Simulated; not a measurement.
# Eu2As2Ag2, r2SCAN: a self-consistent calculation at fixed positions

Program: an electronic-structure code (development build), plane waves with its own PAW datasets. The cell is strained, with displaced atoms. It was generated, and needn't be a real material.

## Input

Lengths are in Å, energies in eV and positions fractional. Keys for the starting density, mixing and convergence are left out.

```yaml
crystal:
  lattice:
    - [2.430389, 4.05625, 0.079816]
    - [-2.299494, 3.980678, -0.028248]
    - [0.193993, 0.053447, 8.344216]
  atoms:
    - { symbol: Eu, position: [0.014499, 0.010246, 0.9771] }
    - { symbol: Eu, position: [0.005489, 0.030647, 0.519104] }
    - { symbol: As, position: [0.370506, 0.369907, 0.247221] }
    - { symbol: As, position: [0.6531, 0.742422, 0.744226] }
    - { symbol: Ag, position: [0.345516, 0.353689, 0.770165] }
    - { symbol: Ag, position: [0.650839, 0.691693, 0.233764] }
kpoints:
  mp_grid: { grid: [4, 5, 2], shift: [0.5, 0.0, 0.0] }
magnetization:
  spin_polarized: true
scf:
  occupations: { method: methfessel_paxton, width: 0.0131 }
hamiltonian:
  pseudopotentials: { kind: paw }
  xc: r2scan
basis:
  ecutwfc: 500
```

## Result

- Free energy: -42502.1129 eV per cell, -7083.6855 eV per atom (its zero depends on the PAW datasets)
- Energy extrapolated to zero smearing: -42502.1129 eV per cell
- Valence electrons: 102
- k-points at the start of the run: 20
- Spin: collinear
- Total spin moment of the cell: about 14.0 μB

Electrons near each atom are the smooth valence density's integral over a sphere (radii in Å: Eu 1.40, As 1.40, Ag 1.40). The spheres may overlap, only waves up to 11 Å⁻¹ are summed, and the values aren't ionic charges. The spin moments are the program's own, from other spheres that don't overlap.

| Atom | Electrons | Spin moment, μB |
|---|---|---|
| Eu 1 | 14.77 | 6.86 |
| Eu 2 | 14.74 | 6.89 |
| As 3 | 14.06 | -0.05 |
| As 4 | 14.14 | -0.04 |
| Ag 5 | 18.15 | 0.00 |
| Ag 6 | 18.11 | -0.01 |

Long-wave Fourier components of the smooth valence density, as its integral over the cell times exp(-iG·r), in electrons:

| h k l | d, Å | Re | Im |
|---|---|---|---|
| 0 0 1 | 8.337 | 3.78 | 3.96 |
| 0 0 2 | 4.169 | -30.0 | 0.00 |
| 1 0 0 | 4.130 | -8.31 | -0.59 |
| 0 1 0 | 4.017 | 0.55 | 2.26 |
| 1 1 0 | 4.017 | 0.42 | 1.77 |
| 1 0 1 | 3.771 | 4.05 | 3.22 |
| 0 1 -1 | 3.666 | -6.82 | -5.95 |
| 1 1 1 | 3.635 | -7.39 | -0.29 |
| 1 0 -1 | 3.635 | -7.68 | -6.00 |
| 1 1 -1 | 3.602 | 5.53 | 3.75 |
| 0 1 1 | 3.573 | 3.62 | 7.40 |
| 1 0 2 | 3.004 | 50.8 | -1.27 |
| 0 1 -2 | 2.942 | 32.2 | -6.62 |
| 1 1 2 | 2.909 | 31.5 | -7.09 |

This state isn't known to be the ground state.
